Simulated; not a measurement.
# CdCrF6, a composed functional +U: a self-consistent calculation at fixed positions

Program: an electronic-structure code (development build), plane waves with its own PAW datasets. The cell is strained, with displaced atoms. It was generated, and needn't be a real material.

## Input

Lengths are in Å, energies in eV and positions fractional. Keys for the starting density, mixing and convergence are left out.

```yaml
crystal:
  lattice:
    - [2.384635, 4.484693, 0.030771]
    - [-2.561658, 4.586897, -0.020148]
    - [0.105485, -3.018265, 4.671651]
  atoms:
    - { symbol: Cd, position: [0.475541, 0.471872, 0.480232] }
    - { symbol: Cr, position: [0.994353, 0.020055, 0.980787] }
    - { symbol: F, position: [0.194932, 0.646487, 0.76269] }
    - { symbol: F, position: [0.933784, 0.209747, 0.77777] }
    - { symbol: F, position: [0.630626, 0.938283, 0.79878] }
    - { symbol: F, position: [0.772894, 0.36337, 0.219085] }
    - { symbol: F, position: [0.088254, 0.739833, 0.238115] }
    - { symbol: F, position: [0.396797, 0.127966, 0.246582] }
kpoints:
  mp_grid: { grid: [5, 4, 4], shift: [0.5, 0.0, 0.5] }
magnetization:
  spin_polarized: false
scf:
  occupations: { method: fermi_dirac }
  lower_state_search: "off"
hamiltonian:
  pseudopotentials: { kind: paw }
  xc: { exchange: { rpbe: 0.62, rpw86: 0.38 }, correlation: pbesol }
  hubbard:
    projectors: all-electron-ortho-atomic
    sites: [{ species: Cr, l: d, u_eff: 6.29 }]
basis:
  ecutwfc: 420
```

## Result

- Free energy: -16555.9142 eV per cell, -2069.4893 eV per atom (its zero depends on the PAW datasets)
- Energy extrapolated to zero smearing: -16555.9139 eV per cell
- Valence electrons: 76
- k-points at the start of the run: 40
- Spin: not polarised

Electrons near each atom are the smooth valence density's integral over a sphere (radii in Å: Cd 1.40, Cr 1.40, F 0.96). The spheres may overlap, only waves up to 11 Å⁻¹ are summed, and the values aren't ionic charges.

| Atom | Electrons |
|---|---|
| Cd 1 | 19.32 |
| Cr 2 | 15.26 |
| F 3 | 6.77 |
| F 4 | 6.79 |
| F 5 | 6.71 |
| F 6 | 6.74 |
| F 7 | 6.72 |
| F 8 | 6.86 |

Eigenvalues of the Hubbard occupation matrices (for one spin):

- Cr 2 3d: 0.18 0.20 0.28 0.34 0.98

Long-wave Fourier components of the smooth valence density, as its integral over the cell times exp(-iG·r), in electrons:

| h k l | d, Å | Re | Im |
|---|---|---|---|
| 0 0 1 | 4.675 | 0.15 | -1.11 |
| 1 1 -1 | 4.309 | -3.99 | -6.62 |
| 0 1 0 | 4.191 | -1.51 | -5.73 |
| 1 0 0 | 4.105 | -0.24 | -1.73 |
| 1 1 0 | 3.812 | 26.9 | 8.71 |
| 0 1 -1 | 3.764 | 29.8 | -5.39 |
| 1 0 -1 | 3.615 | 27.2 | -0.60 |
| 1 1 -2 | 2.769 | 19.9 | -3.22 |
| 1 0 1 | 2.735 | 19.1 | 8.68 |
| 0 1 1 | 2.723 | 18.0 | 6.04 |
| 1 2 -1 | 2.626 | 5.00 | 1.75 |
| 2 1 -1 | 2.533 | 6.65 | 3.79 |
| 1 -1 0 | 2.471 | 4.85 | 0.38 |
| 1 1 1 | 2.388 | -3.24 | -3.98 |

This state isn't known to be the ground state.
